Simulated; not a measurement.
# GaTi11O24, PBEsol +U: a self-consistent calculation at fixed positions

Program: an electronic-structure code (development build), plane waves with its own PAW datasets. The cell is a crystal's, with a point defect. It was generated, and needn't be a real material.

## Input

Lengths are in Å, energies in eV and positions fractional. Keys for the starting density, mixing and convergence are left out.

```yaml
crystal:
  lattice:
    - [4.61208448, 4.61208448, 0.0]
    - [-4.61208448, 4.61208448, 0.0]
    - [0.0, 0.0, 8.92438346]
  atoms:
    - { symbol: Ga, position: [0.0, 0.01040849, 0.008850757] }
    - { symbol: Ti, position: [0.0, 0.0, 0.333333333] }
    - { symbol: Ti, position: [0.0, 0.01040849, 0.65781591] }
    - { symbol: Ti, position: [0.5, 0.5, 0.0] }
    - { symbol: Ti, position: [0.5, 0.5, 0.333333333] }
    - { symbol: Ti, position: [0.5, 0.5, 0.666666667] }
    - { symbol: Ti, position: [0.5, 0.0, 0.166666667] }
    - { symbol: Ti, position: [0.5, 0.0, 0.5] }
    - { symbol: Ti, position: [0.5, 0.0, 0.833333333] }
    - { symbol: Ti, position: [0.0, 0.5, 0.166666667] }
    - { symbol: Ti, position: [0.0, 0.5, 0.5] }
    - { symbol: Ti, position: [0.0, 0.484031585, 0.833333333] }
    - { symbol: O, position: [0.304, 0.0, 0.0] }
    - { symbol: O, position: [0.304, 0.0, 0.333333333] }
    - { symbol: O, position: [0.304, 0.0, 0.666666667] }
    - { symbol: O, position: [0.804, 0.5, 0.0] }
    - { symbol: O, position: [0.804, 0.5, 0.333333333] }
    - { symbol: O, position: [0.804, 0.5, 0.666666667] }
    - { symbol: O, position: [0.696, 0.0, 0.0] }
    - { symbol: O, position: [0.696, 0.0, 0.333333333] }
    - { symbol: O, position: [0.696, 0.0, 0.666666667] }
    - { symbol: O, position: [0.196, 0.5, 0.0] }
    - { symbol: O, position: [0.196, 0.5, 0.333333333] }
    - { symbol: O, position: [0.196, 0.5, 0.666666667] }
    - { symbol: O, position: [0.5, 0.696, 0.166666667] }
    - { symbol: O, position: [0.5, 0.696, 0.5] }
    - { symbol: O, position: [0.5, 0.696, 0.833333333] }
    - { symbol: O, position: [0.0, 0.196, 0.166666667] }
    - { symbol: O, position: [0.0, 0.196, 0.5] }
    - { symbol: O, position: [0.0, 0.196, 0.833333333] }
    - { symbol: O, position: [0.5, 0.304, 0.166666667] }
    - { symbol: O, position: [0.5, 0.304, 0.5] }
    - { symbol: O, position: [0.5, 0.304, 0.833333333] }
    - { symbol: O, position: [0.0, 0.804, 0.166666667] }
    - { symbol: O, position: [0.0, 0.804, 0.5] }
    - { symbol: O, position: [0.0, 0.804, 0.833333333], spin: 1.0 }
kpoints:
  mp_grid: { grid: [3, 3, 2], shift: [0.5, 0.5, 0.5] }
magnetization:
  spin_polarized: true
scf:
  occupations: { method: fermi_dirac }
hamiltonian:
  pseudopotentials: { kind: paw }
  xc: pbesol
  hubbard:
    projectors: all-electron-ortho-atomic
    sites: [{ species: O, l: p, u_eff: 7.19 }]
basis:
  ecutwfc: 420
```

## Result

- Free energy: -44388.4650 eV per cell, -1233.0129 eV per atom (its zero depends on the PAW datasets)
- Energy extrapolated to zero smearing: -44388.4650 eV per cell
- Valence electrons: 289
- k-points at the start of the run: 6
- Spin: collinear

Electrons near each atom are the smooth valence density's integral over a sphere (radii in Å: Ga 1.40, Ti 1.40, O 0.95). The spheres may overlap, only waves up to 11 Å⁻¹ are summed, and the values aren't ionic charges. The spin moments are the program's own, from other spheres that don't overlap.

| Atom | Electrons | Spin moment, μB |
|---|---|---|
| Ga 1 | 12.96 | 0.00 |
| Ti 2 | 11.70 | 0.00 |
| Ti 3 | 11.77 | -0.01 |
| Ti 4 | 11.67 | 0.00 |
| Ti 5 | 11.70 | 0.00 |
| Ti 6 | 11.70 | 0.00 |
| Ti 7 | 11.69 | 0.00 |
| Ti 8 | 11.69 | 0.00 |
| Ti 9 | 11.70 | 0.00 |
| Ti 10 | 11.70 | 0.00 |
| Ti 11 | 11.69 | 0.00 |
| Ti 12 | 11.76 | -0.01 |
| O 13 | 5.80 | 0.01 |
| O 14 | 5.82 | 0.00 |
| O 15 | 5.82 | 0.01 |
| O 16 | 5.82 | 0.01 |
| O 17 | 5.82 | 0.00 |
| O 18 | 5.82 | 0.01 |
| O 19 | 5.80 | 0.01 |
| O 20 | 5.82 | 0.00 |
| O 21 | 5.82 | 0.01 |
| O 22 | 5.82 | 0.01 |
| O 23 | 5.82 | 0.00 |
| O 24 | 5.82 | 0.01 |
| O 25 | 5.82 | 0.00 |
| O 26 | 5.82 | 0.00 |
| O 27 | 5.83 | 0.00 |
| O 28 | 5.84 | 0.00 |
| O 29 | 5.86 | 0.00 |
| O 30 | 5.83 | 0.00 |
| O 31 | 5.82 | 0.00 |
| O 32 | 5.82 | 0.00 |
| O 33 | 5.82 | 0.00 |
| O 34 | 5.81 | 0.00 |
| O 35 | 5.82 | 0.00 |
| O 36 | 5.52 | 0.83 |

Long-wave Fourier components of the smooth valence density, as its integral over the cell times exp(-iG·r), in electrons:

| h k l | d, Å | Re | Im |
|---|---|---|---|
| 0 0 1 | 8.924 | 0.69 | -1.15 |
| 0 1 0 | 6.522 | 1.32 | -2.59 |
| 1 0 0 | 6.522 | 1.18 | 0.00 |
| 0 1 1 | 5.266 | 2.52 | -1.94 |
| 0 1 -1 | 5.266 | -0.49 | -0.03 |
| 1 0 1 | 5.266 | 0.94 | -1.09 |
| 1 0 -1 | 5.266 | 0.94 | 1.09 |
| 1 1 0 | 4.612 | 1.47 | -2.36 |
| 1 -1 0 | 4.612 | 1.47 | 2.36 |
| 0 0 2 | 4.462 | 2.50 | -1.86 |
| 1 1 1 | 4.097 | 2.53 | -1.78 |
| 1 1 -1 | 4.097 | -0.18 | -0.03 |
| 1 -1 1 | 4.097 | -0.18 | 0.03 |
| 1 -1 -1 | 4.097 | 2.53 | 1.78 |

This state isn't known to be the ground state.
